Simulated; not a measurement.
# Cu3SbSe4, PBE: a self-consistent calculation at fixed positions

Program: an electronic-structure code (development build), plane waves with its own PAW datasets. The cell is strained, with displaced atoms. It was generated, and needn't be a real material.

## Input

Lengths are in Å, energies in eV and positions fractional. Keys for the starting density, mixing and convergence are left out.

```yaml
crystal:
  lattice:
    - [0.044485, 5.95669, -0.008233]
    - [5.944525, 0.044485, 0.034901]
    - [2.959733, 3.00879, -5.424803]
  atoms:
    - { symbol: Cu, position: [0.514393, 0.558506, 0.960368] }
    - { symbol: Sb, position: [0.014166, 0.981535, 0.011717] }
    - { symbol: Se, position: [0.593792, 0.620815, 0.262365] }
    - { symbol: Se, position: [0.38285, 0.874421, 0.724384] }
    - { symbol: Se, position: [0.119214, 0.11799, 0.255862] }
    - { symbol: Se, position: [0.872993, 0.402398, 0.732388] }
    - { symbol: Cu, position: [0.760331, 0.254794, 0.522444] }
    - { symbol: Cu, position: [0.227392, 0.743002, 0.519267] }
kpoints:
  mp_grid: { grid: [4, 4, 4], shift: [0.0, 0.5, 0.5] }
magnetization:
  spin_polarized: false
scf:
  occupations: { method: fermi_dirac }
  lower_state_search: "off"
hamiltonian:
  pseudopotentials: { kind: paw }
  xc: pbe
basis:
  ecutwfc: 420
```

## Result

- Free energy: -48237.1655 eV per cell, -6029.6457 eV per atom (its zero depends on the PAW datasets)
- Energy extrapolated to zero smearing: -48237.1284 eV per cell
- Valence electrons: 136
- k-points at the start of the run: 32
- Spin: not polarised

Electrons near each atom are the smooth valence density's integral over a sphere (radii in Å: Cu 1.40, Sb 1.40, Se 1.40). The spheres may overlap, only waves up to 11 Å⁻¹ are summed, and the values aren't ionic charges.

| Atom | Electrons |
|---|---|
| Cu 1 | 18.45 |
| Sb 2 | 13.10 |
| Se 3 | 15.01 |
| Se 4 | 15.16 |
| Se 5 | 15.07 |
| Se 6 | 15.09 |
| Cu 7 | 18.44 |
| Cu 8 | 18.60 |

Long-wave Fourier components of the smooth valence density, as its integral over the cell times exp(-iG·r), in electrons:

| h k l | d, Å | Re | Im |
|---|---|---|---|
| 0 0 1 | 5.438 | -10.7 | 7.67 |
| 0 1 0 | 5.243 | -6.75 | 9.60 |
| 1 0 1 | 5.231 | -10.3 | -3.33 |
| 1 0 0 | 5.217 | -3.52 | -0.46 |
| 0 1 1 | 5.189 | -4.93 | -0.59 |
| 1 1 1 | 4.239 | -5.36 | -2.72 |
| 1 -1 0 | 4.176 | -6.22 | 1.62 |
| 1 1 0 | 3.354 | 54.5 | -51.1 |
| 1 1 2 | 3.333 | 49.2 | 38.9 |
| 1 -1 1 | 3.329 | 57.6 | -43.6 |
| 1 -1 -1 | 3.295 | 52.8 | 49.5 |
| 0 1 -1 | 3.112 | -1.02 | 11.0 |
| 1 0 2 | 3.101 | -1.02 | -7.96 |
| 1 0 -1 | 3.093 | -4.92 | 3.77 |

This state isn't known to be the ground state.
